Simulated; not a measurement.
# Pb5Sr2, revPBE: a self-consistent calculation at fixed positions

Program: an electronic-structure code (development build), plane waves with its own PAW datasets. The cell is a crystal's, with a point defect. It was generated, and needn't be a real material.

## Input

Lengths are in Å, energies in eV and positions fractional. Keys for the starting density, mixing and convergence are left out.

```yaml
crystal:
  lattice:
    - [9.857862, -0.08435, -0.102331]
    - [-0.042175, 4.826875, 0.046344]
    - [-0.051888, 0.046999, 5.058152]
  atoms:
    - { symbol: Pb, position: [0.248742, 0.521881, 0.979172] }
    - { symbol: Pb, position: [0.000336, 0.513986, 0.487478] }
    - { symbol: Pb, position: [0.489097, 0.50237, 0.454547] }
    - { symbol: Pb, position: [0.248626, 0.012471, 0.469624] }
    - { symbol: Pb, position: [0.760793, 0.016927, 0.477499] }
    - { symbol: Sr, position: [0.022076, 0.02184, 0.993089] }
    - { symbol: Sr, position: [0.501519, 0.975399, 0.010027] }
kpoints:
  mp_grid: { grid: [2, 4, 4], shift: [0.5, 0.5, 0.5] }
magnetization:
  spin_polarized: false
scf:
  occupations: { method: gaussian, width: 0.049 }
  lower_state_search: "off"
hamiltonian:
  pseudopotentials: { kind: paw }
  xc: revpbe
basis:
  ecutwfc: 420
```

## Result

- Free energy: -66685.7481 eV per cell, -9526.5354 eV per atom (its zero depends on the PAW datasets)
- Energy extrapolated to zero smearing: -66685.7435 eV per cell
- Valence electrons: 90
- k-points at the start of the run: 16
- Spin: not polarised

Electrons near each atom are the smooth valence density's integral over a sphere (radii in Å: Pb 1.40, Sr 1.40). The spheres may overlap, only waves up to 11 Å⁻¹ are summed, and the values aren't ionic charges.

| Atom | Electrons |
|---|---|
| Pb 1 | 12.06 |
| Pb 2 | 12.03 |
| Pb 3 | 12.03 |
| Pb 4 | 12.04 |
| Pb 5 | 11.97 |
| Sr 6 | 8.08 |
| Sr 7 | 8.06 |

Long-wave Fourier components of the smooth valence density, as its integral over the cell times exp(-iG·r), in electrons:

| h k l | d, Å | Re | Im |
|---|---|---|---|
| 1 0 0 | 9.855 | 1.05 | -15.2 |
| 0 0 1 | 5.057 | -17.8 | -6.28 |
| 2 0 0 | 4.928 | 3.09 | 0.48 |
| 0 1 0 | 4.826 | 3.13 | 0.71 |
| 1 0 -1 | 4.537 | -1.83 | -13.3 |
| 1 0 1 | 4.462 | -0.45 | -7.74 |
| 1 -1 0 | 4.363 | -0.89 | 11.0 |
| 1 1 0 | 4.305 | 2.20 | 8.50 |
| 2 0 -1 | 3.566 | 1.59 | -2.33 |
| 0 1 1 | 3.524 | 1.82 | 0.98 |
| 2 0 1 | 3.494 | 2.51 | -5.32 |
| 2 -1 0 | 3.477 | -15.0 | -2.98 |
| 0 1 -1 | 3.459 | 2.18 | 2.91 |
| 2 1 0 | 3.419 | -15.1 | -0.15 |

This state isn't known to be the ground state.
